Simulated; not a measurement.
# Pt2O4, r2SCAN: a self-consistent calculation at fixed positions

Program: an electronic-structure code (development build), plane waves with its own PAW datasets. The cell matches entry 1530633 of the Crystallography Open Database, at 1.004 times its volume per atom.

## Input

Lengths are in Å, energies in eV and positions fractional. Keys for the starting density, mixing and convergence are left out.

```yaml
crystal:
  lattice:
    - [4.48991906, 0.0, 0.0]
    - [0.0, 4.54459235, 0.0]
    - [0.0, 0.0, 3.14020968]
  atoms:
    - { symbol: Pt, position: [0.0, 0.0, 0.0] }
    - { symbol: Pt, position: [0.5, 0.5, 0.5] }
    - { symbol: O, position: [0.267, 0.35, 0.0] }
    - { symbol: O, position: [0.733, 0.65, 0.0] }
    - { symbol: O, position: [0.767, 0.15, 0.5] }
    - { symbol: O, position: [0.233, 0.85, 0.5] }
kpoints:
  mp_grid: { grid: [4, 4, 6], shift: [0.5, 0.5, 0.5] }
magnetization:
  spin_polarized: false
scf:
  occupations: { method: fermi_dirac, width: 0.0171 }
  lower_state_search: "off"
hamiltonian:
  pseudopotentials: { kind: paw }
  xc: r2scan
basis:
  ecutwfc: 500
```

## Result

- Free energy: -27341.2445 eV per cell, -4556.8741 eV per atom (its zero depends on the PAW datasets)
- Energy extrapolated to zero smearing: -27341.2445 eV per cell
- Valence electrons: 60
- k-points at the start of the run: 12
- Spin: not polarised

Electrons near each atom are the smooth valence density's integral over a sphere (radii in Å: Pt 1.40, O 0.95). The spheres may overlap, only waves up to 11 Å⁻¹ are summed, and the values aren't ionic charges.

| Atom | Electrons |
|---|---|
| Pt 1 | 17.49 |
| Pt 2 | 17.49 |
| O 3 | 5.75 |
| O 4 | 5.75 |
| O 5 | 5.75 |
| O 6 | 5.75 |

Long-wave Fourier components of the smooth valence density, as its integral over the cell times exp(-iG·r), in electrons:

| h k l | d, Å | Re | Im |
|---|---|---|---|
| 1 1 0 | 3.194 | 23.4 | 0.00 |
| 1 -1 0 | 3.194 | 23.4 | 0.00 |
| 0 1 1 | 2.583 | 8.99 | 0.00 |
| 0 1 -1 | 2.583 | 8.99 | 0.00 |
| 1 0 1 | 2.573 | 16.7 | 0.00 |
| 1 0 -1 | 2.573 | 16.7 | 0.00 |
| 0 2 0 | 2.272 | 11.4 | 0.00 |
| 2 0 0 | 2.245 | 1.95 | 0.00 |
| 1 1 1 | 2.239 | -11.1 | 0.00 |
| 1 1 -1 | 2.239 | -11.1 | 0.00 |
| 1 -1 1 | 2.239 | 11.1 | 0.00 |
| 1 -1 -1 | 2.239 | 11.1 | 0.00 |
| 1 2 0 | 2.027 | 11.5 | 0.00 |
| 1 -2 0 | 2.027 | -11.5 | 0.00 |

This state isn't known to be the ground state.
